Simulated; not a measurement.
# InNSc3, a composed functional: a self-consistent calculation at fixed positions

Program: an electronic-structure code (development build), plane waves with its own PAW datasets. The cell is strained, with displaced atoms. It was generated, and needn't be a real material.

## Input

Lengths are in Å, energies in eV and positions fractional. Keys for the starting density, mixing and convergence are left out.

```yaml
crystal:
  lattice:
    - [4.518965, -0.000907, 0.020357]
    - [-0.000907, 4.438957, -0.022036]
    - [0.020357, -0.022036, 4.550052]
  atoms:
    - { symbol: In, position: [0.999097, 0.090192, 0.097064] }
    - { symbol: "N", position: [0.534852, 0.429792, 0.507359] }
    - { symbol: Sc, position: [0.483129, 0.480348, 0.980522] }
    - { symbol: Sc, position: [0.012398, 0.497615, 0.463514] }
    - { symbol: Sc, position: [0.502633, 0.943326, 0.469298] }
kpoints:
  mp_grid: { grid: [4, 4, 4], shift: [0.0, 0.5, 0.5] }
magnetization:
  spin_polarized: false
scf:
  occupations: { method: fermi_dirac }
  lower_state_search: "off"
hamiltonian:
  pseudopotentials: { kind: paw }
  xc:
    exchange: { pbe: { weight: 1.0, kappa: 1.07, mu: 0.2013 } }
    correlation: { pbe: { weight: 1.0, beta: 0.035 } }
basis:
  ecutwfc: 420
```

## Result

- Free energy: -12406.2558 eV per cell, -2481.2512 eV per atom (its zero depends on the PAW datasets)
- Energy extrapolated to zero smearing: -12406.2032 eV per cell
- Valence electrons: 51
- k-points at the start of the run: 32
- Spin: not polarised

Electrons near each atom are the smooth valence density's integral over a sphere (radii in Å: In 1.40, N 1.02, Sc 1.40). The spheres may overlap, only waves up to 11 Å⁻¹ are summed, and the values aren't ionic charges.

| Atom | Electrons |
|---|---|
| In 1 | 11.81 |
| N 2 | 4.88 |
| Sc 3 | 9.69 |
| Sc 4 | 9.83 |
| Sc 5 | 9.75 |

Long-wave Fourier components of the smooth valence density, as its integral over the cell times exp(-iG·r), in electrons:

| h k l | d, Å | Re | Im |
|---|---|---|---|
| 0 0 1 | 4.550 | -4.06 | -8.12 |
| 1 0 0 | 4.519 | -2.41 | -0.42 |
| 0 1 0 | 4.439 | -4.14 | -5.45 |
| 1 0 1 | 3.221 | 3.60 | -6.93 |
| 0 1 -1 | 3.193 | 4.49 | -0.44 |
| 1 0 -1 | 3.192 | 3.64 | 4.75 |
| 1 -1 0 | 3.167 | 3.39 | 4.98 |
| 1 1 0 | 3.166 | 3.84 | -3.71 |
| 0 1 1 | 3.162 | 0.74 | -9.40 |
| 1 -1 1 | 2.616 | 20.9 | 2.12 |
| 1 1 -1 | 2.600 | 19.9 | -0.72 |
| 1 1 1 | 2.598 | 14.9 | -0.83 |
| 1 -1 -1 | 2.583 | 15.2 | 2.26 |
| 0 0 2 | 2.275 | 18.0 | -0.39 |

This state isn't known to be the ground state.
